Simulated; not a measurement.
# Ce2N2, r2SCAN: a self-consistent calculation at fixed positions

Program: an electronic-structure code (development build), plane waves with its own PAW datasets. The cell is a known structure type with other elements put in, at an estimated volume. It was generated, and needn't be a real material.

## Input

Lengths are in Å, energies in eV and positions fractional. Keys for the starting density, mixing and convergence are left out.

```yaml
crystal:
  lattice:
    - [4.9387042, 2.4693521, 2.4693521]
    - [2.4693521, 4.9387042, 2.4693521]
    - [2.4693521, 2.4693521, 4.9387042]
  atoms:
    - { symbol: Ce, position: [0.0, 0.0, 0.0], spin: 1.0 }
    - { symbol: Ce, position: [0.5, 0.5, 0.5], spin: 1.0 }
    - { symbol: "N", position: [0.25, 0.25, 0.25] }
    - { symbol: "N", position: [0.75, 0.75, 0.75] }
kpoints:
  mp_grid: { grid: [6, 6, 6], shift: [0.5, 0.5, 0.5] }
magnetization:
  spin_polarized: true
scf:
  occupations: { method: fermi_dirac }
hamiltonian:
  pseudopotentials: { kind: paw }
  xc: r2scan
basis:
  ecutwfc: 500
```

## Result

- Free energy: -13955.6954 eV per cell, -3488.9239 eV per atom (its zero depends on the PAW datasets)
- Energy extrapolated to zero smearing: -13955.6382 eV per cell
- Valence electrons: 34
- k-points at the start of the run: 28
- Spin: collinear
- Total spin moment of the cell: about 0.6 μB

Electrons near each atom are the smooth valence density's integral over a sphere (radii in Å: Ce 1.40, N 1.02). The spheres may overlap, only waves up to 11 Å⁻¹ are summed, and the values aren't ionic charges. The spin moments are the program's own, from other spheres that don't overlap.

| Atom | Electrons | Spin moment, μB |
|---|---|---|
| Ce 1 | 9.52 | 0.24 |
| Ce 2 | 9.52 | 0.24 |
| N 3 | 4.91 | -0.02 |
| N 4 | 4.91 | -0.02 |

Long-wave Fourier components of the smooth valence density, as its integral over the cell times exp(-iG·r), in electrons:

| h k l | d, Å | Re | Im |
|---|---|---|---|
| 0 1 1 | 2.851 | 1.57 | 0.00 |
| 1 0 1 | 2.851 | 1.57 | 0.00 |
| 1 1 0 | 2.851 | 1.57 | 0.00 |
| 2 2 2 | 2.851 | 1.57 | 0.00 |
| 1 1 2 | 2.469 | 11.8 | 0.00 |
| 1 2 1 | 2.469 | 11.8 | 0.00 |
| 2 1 1 | 2.469 | 11.8 | 0.00 |
| 0 1 -1 | 1.746 | 4.14 | 0.00 |
| 1 0 -1 | 1.746 | 4.14 | 0.00 |
| 1 -1 0 | 1.746 | 4.14 | 0.00 |
| 3 3 2 | 1.746 | 4.14 | 0.00 |
| 2 3 3 | 1.746 | 4.14 | 0.00 |
| 3 2 3 | 1.746 | 4.14 | 0.00 |
| 0 0 2 | 1.489 | -2.46 | 0.00 |

This state isn't known to be the ground state. An open f shell has many self-consistent states, and a run often ends in a higher one.
